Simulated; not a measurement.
# K3RbCdAs2, PBE: a self-consistent calculation at fixed positions

Program: an electronic-structure code (development build), plane waves with its own PAW datasets. The cell is a crystal's, with a point defect. It was generated, and needn't be a real material.

## Input

Lengths are in Å, energies in eV and positions fractional. Keys for the starting density, mixing and convergence are left out.

```yaml
crystal:
  lattice:
    - [5.932645, -0.044491, 0.038593]
    - [-3.004853, 5.236347, 0.011774]
    - [-2.917643, 1.817473, 9.387502]
  atoms:
    - { symbol: K, position: [0.228508, 0.811679, 0.616447] }
    - { symbol: Rb, position: [0.773709, 0.188992, 0.380612] }
    - { symbol: K, position: [0.380889, 0.615255, 0.163378] }
    - { symbol: K, position: [0.608113, 0.378169, 0.833931] }
    - { symbol: Cd, position: [0.0038, 0.001883, 0.01061] }
    - { symbol: As, position: [0.087568, 0.882763, 0.278233] }
    - { symbol: As, position: [0.904054, 0.090626, 0.729687] }
kpoints:
  mp_grid: { grid: [4, 4, 2], shift: [0.0, 0.0, 0.0] }
magnetization:
  spin_polarized: false
scf:
  occupations: { method: fermi_dirac }
  lower_state_search: "off"
hamiltonian:
  pseudopotentials: { kind: paw }
  xc: pbe
basis:
  ecutwfc: 420
```

## Result

- Free energy: -25850.2614 eV per cell, -3692.8945 eV per atom (its zero depends on the PAW datasets)
- Energy extrapolated to zero smearing: -25850.2563 eV per cell
- Valence electrons: 86
- k-points at the start of the run: 20
- Spin: not polarised

Electrons near each atom are the smooth valence density's integral over a sphere (radii in Å: K 1.40, Rb 1.40, Cd 1.40, As 1.40). The spheres may overlap, only waves up to 11 Å⁻¹ are summed, and the values aren't ionic charges.

| Atom | Electrons |
|---|---|
| K 1 | 7.83 |
| Rb 2 | 7.47 |
| K 3 | 7.82 |
| K 4 | 7.82 |
| Cd 5 | 18.78 |
| As 6 | 13.97 |
| As 7 | 13.90 |

Long-wave Fourier components of the smooth valence density, as its integral over the cell times exp(-iG·r), in electrons:

| h k l | d, Å | Re | Im |
|---|---|---|---|
| 0 0 1 | 9.395 | 11.0 | -1.07 |
| 0 1 0 | 5.115 | 32.8 | 1.73 |
| 1 -1 -1 | 5.099 | 33.1 | 0.51 |
| 1 0 0 | 5.056 | 30.4 | -0.66 |
| 0 1 1 | 4.909 | 20.2 | -0.81 |
| 1 -1 0 | 4.878 | 15.6 | -0.87 |
| 1 0 -1 | 4.788 | 19.6 | 1.81 |
| 0 0 2 | 4.698 | -13.3 | -1.58 |
| 1 0 1 | 4.178 | -5.49 | -1.49 |
| 1 -1 -2 | 4.168 | -5.36 | 1.43 |
| 0 1 -1 | 4.167 | -9.41 | -1.75 |
| 0 1 2 | 3.851 | 15.8 | -2.55 |
| 1 -1 1 | 3.828 | 14.8 | 0.81 |
| 1 0 -2 | 3.759 | 15.5 | -0.07 |

This state isn't known to be the ground state.
